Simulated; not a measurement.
# Ru4Ge4Lu4, r2SCAN: a self-consistent calculation at fixed positions

Program: an electronic-structure code (development build), plane waves with its own PAW datasets. The cell is strained, with displaced atoms. It was generated, and needn't be a real material.

## Input

Lengths are in Å, energies in eV and positions fractional. Keys for the starting density, mixing and convergence are left out.

```yaml
crystal:
  lattice:
    - [6.999306, -0.017904, 0.070997]
    - [-0.011098, 4.326298, 0.087418]
    - [0.075481, 0.149938, 7.550501]
  atoms:
    - { symbol: Ru, position: [0.162947, 0.236995, 0.570212] }
    - { symbol: Ru, position: [0.338737, 0.736147, 0.074059] }
    - { symbol: Ru, position: [0.648691, 0.233178, 0.950185] }
    - { symbol: Ru, position: [0.83074, 0.747528, 0.438713] }
    - { symbol: Ge, position: [0.774299, 0.27857, 0.607969] }
    - { symbol: Ge, position: [0.716762, 0.721261, 0.114078] }
    - { symbol: Ge, position: [0.300374, 0.26019, 0.895923] }
    - { symbol: Ge, position: [0.199207, 0.739908, 0.38452] }
    - { symbol: Lu, position: [0.490511, 0.255547, 0.307026] }
    - { symbol: Lu, position: [0.021539, 0.745905, 0.803328] }
    - { symbol: Lu, position: [0.999589, 0.233437, 0.198388] }
    - { symbol: Lu, position: [0.498141, 0.737101, 0.696336] }
kpoints:
  mp_grid: { grid: [3, 4, 3], shift: [0.0, 0.5, 0.5] }
magnetization:
  spin_polarized: false
scf:
  occupations: { method: fermi_dirac, width: 0.0226 }
  lower_state_search: "off"
hamiltonian:
  pseudopotentials: { kind: paw }
  xc: r2scan
basis:
  ecutwfc: 500
```

## Result

- Free energy: -99757.3626 eV per cell, -8313.1136 eV per atom (its zero depends on the PAW datasets)
- Energy extrapolated to zero smearing: -99757.3538 eV per cell
- Valence electrons: 220
- k-points at the start of the run: 18
- Spin: not polarised

Electrons near each atom are the smooth valence density's integral over a sphere (radii in Å: Ru 1.40, Ge 1.40, Lu 1.40). The spheres may overlap, only waves up to 11 Å⁻¹ are summed, and the values aren't ionic charges.

| Atom | Electrons |
|---|---|
| Ru 1 | 15.19 |
| Ru 2 | 15.25 |
| Ru 3 | 15.21 |
| Ru 4 | 15.25 |
| Ge 5 | 13.19 |
| Ge 6 | 13.22 |
| Ge 7 | 13.30 |
| Ge 8 | 13.25 |
| Lu 9 | 22.90 |
| Lu 10 | 22.86 |
| Lu 11 | 22.87 |
| Lu 12 | 22.87 |

Long-wave Fourier components of the smooth valence density, as its integral over the cell times exp(-iG·r), in electrons:

| h k l | d, Å | Re | Im |
|---|---|---|---|
| 0 0 1 | 7.545 | -0.32 | -2.35 |
| 1 0 0 | 6.998 | -2.58 | -4.17 |
| 1 0 1 | 5.184 | -4.61 | -2.96 |
| 1 0 -1 | 5.080 | -9.22 | -0.52 |
| 0 1 0 | 4.324 | -5.31 | 0.08 |
| 0 1 1 | 3.818 | -26.3 | -2.48 |
| 0 0 2 | 3.772 | -20.3 | -2.56 |
| 0 1 -1 | 3.688 | 27.6 | 1.14 |
| 1 -1 0 | 3.688 | 3.17 | -4.75 |
| 1 1 0 | 3.669 | 4.92 | 1.73 |
| 2 0 0 | 3.499 | 18.0 | -4.49 |
| 1 1 1 | 3.359 | 3.82 | 3.47 |
| 1 0 2 | 3.349 | 13.0 | 5.65 |
| 1 -1 -1 | 3.344 | -4.55 | 5.65 |

This state isn't known to be the ground state.
